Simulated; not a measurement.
# Ag2S4Ni2, a composed functional: a self-consistent calculation at fixed positions

Program: an electronic-structure code (development build), plane waves with its own PAW datasets. The cell is a known structure type with other elements put in, then strained and with its atoms displaced. It was generated, and needn't be a real material.

## Input

Lengths are in Å, energies in eV and positions fractional. Keys for the starting density, mixing and convergence are left out.

```yaml
crystal:
  lattice:
    - [-0.046957, 5.677322, -0.021127]
    - [5.757018, -0.046957, 0.004694]
    - [2.850759, 2.834405, -5.148101]
  atoms:
    - { symbol: Ag, position: [0.994917, 0.988569, 0.006031] }
    - { symbol: Ag, position: [0.740064, 0.259345, 0.500338] }
    - { symbol: S, position: [0.365601, 0.422069, 0.741846] }
    - { symbol: S, position: [0.586993, 0.121348, 0.264762] }
    - { symbol: S, position: [0.852981, 0.801542, 0.771468] }
    - { symbol: S, position: [0.135838, 0.61662, 0.253657] }
    - { symbol: Ni, position: [0.511214, 0.494655, 0.001031] }
    - { symbol: Ni, position: [0.223259, 0.749143, 0.503729] }
kpoints:
  mp_grid: { grid: [4, 4, 4], shift: [0.0, 0.0, 0.0] }
magnetization:
  spin_polarized: false
scf:
  occupations: { method: cold, width: 0.1657 }
  lower_state_search: "off"
hamiltonian:
  pseudopotentials: { kind: paw }
  xc: { exchange: { pbe: 0.38, rpw86: 0.62 }, correlation: pbe }
basis:
  ecutwfc: 420
```

## Result

- Free energy: -30595.8701 eV per cell, -3824.4838 eV per atom (its zero depends on the PAW datasets)
- Energy extrapolated to zero smearing: -30595.8689 eV per cell
- Valence electrons: 98
- k-points at the start of the run: 36
- Spin: not polarised

Electrons near each atom are the smooth valence density's integral over a sphere (radii in Å: Ag 1.40, S 1.32, Ni 1.38). The spheres may overlap, only waves up to 11 Å⁻¹ are summed, and the values aren't ionic charges.

| Atom | Electrons |
|---|---|
| Ag 1 | 18.02 |
| Ag 2 | 18.07 |
| S 3 | 5.27 |
| S 4 | 5.31 |
| S 5 | 5.45 |
| S 6 | 5.34 |
| Ni 7 | 17.76 |
| Ni 8 | 17.66 |

Long-wave Fourier components of the smooth valence density, as its integral over the cell times exp(-iG·r), in electrons:

| h k l | d, Å | Re | Im |
|---|---|---|---|
| 0 0 1 | 5.140 | -0.15 | -0.35 |
| 0 1 0 | 5.026 | -3.57 | 2.56 |
| 0 1 1 | 5.019 | -1.18 | -1.34 |
| 1 0 1 | 4.985 | -1.60 | 1.95 |
| 1 0 0 | 4.954 | 0.66 | 1.12 |
| 1 -1 0 | 4.075 | -0.11 | -6.70 |
| 1 1 1 | 4.009 | 0.56 | -2.49 |
| 1 -1 1 | 3.204 | 54.0 | 11.8 |
| 1 -1 -1 | 3.183 | 54.5 | -8.24 |
| 1 1 2 | 3.168 | 54.3 | -9.69 |
| 1 1 0 | 3.155 | 51.8 | 13.8 |
| 0 1 -1 | 2.946 | 1.44 | 1.77 |
| 1 0 2 | 2.943 | -0.25 | 0.47 |
| 0 1 2 | 2.942 | -0.15 | 0.20 |

This state isn't known to be the ground state.
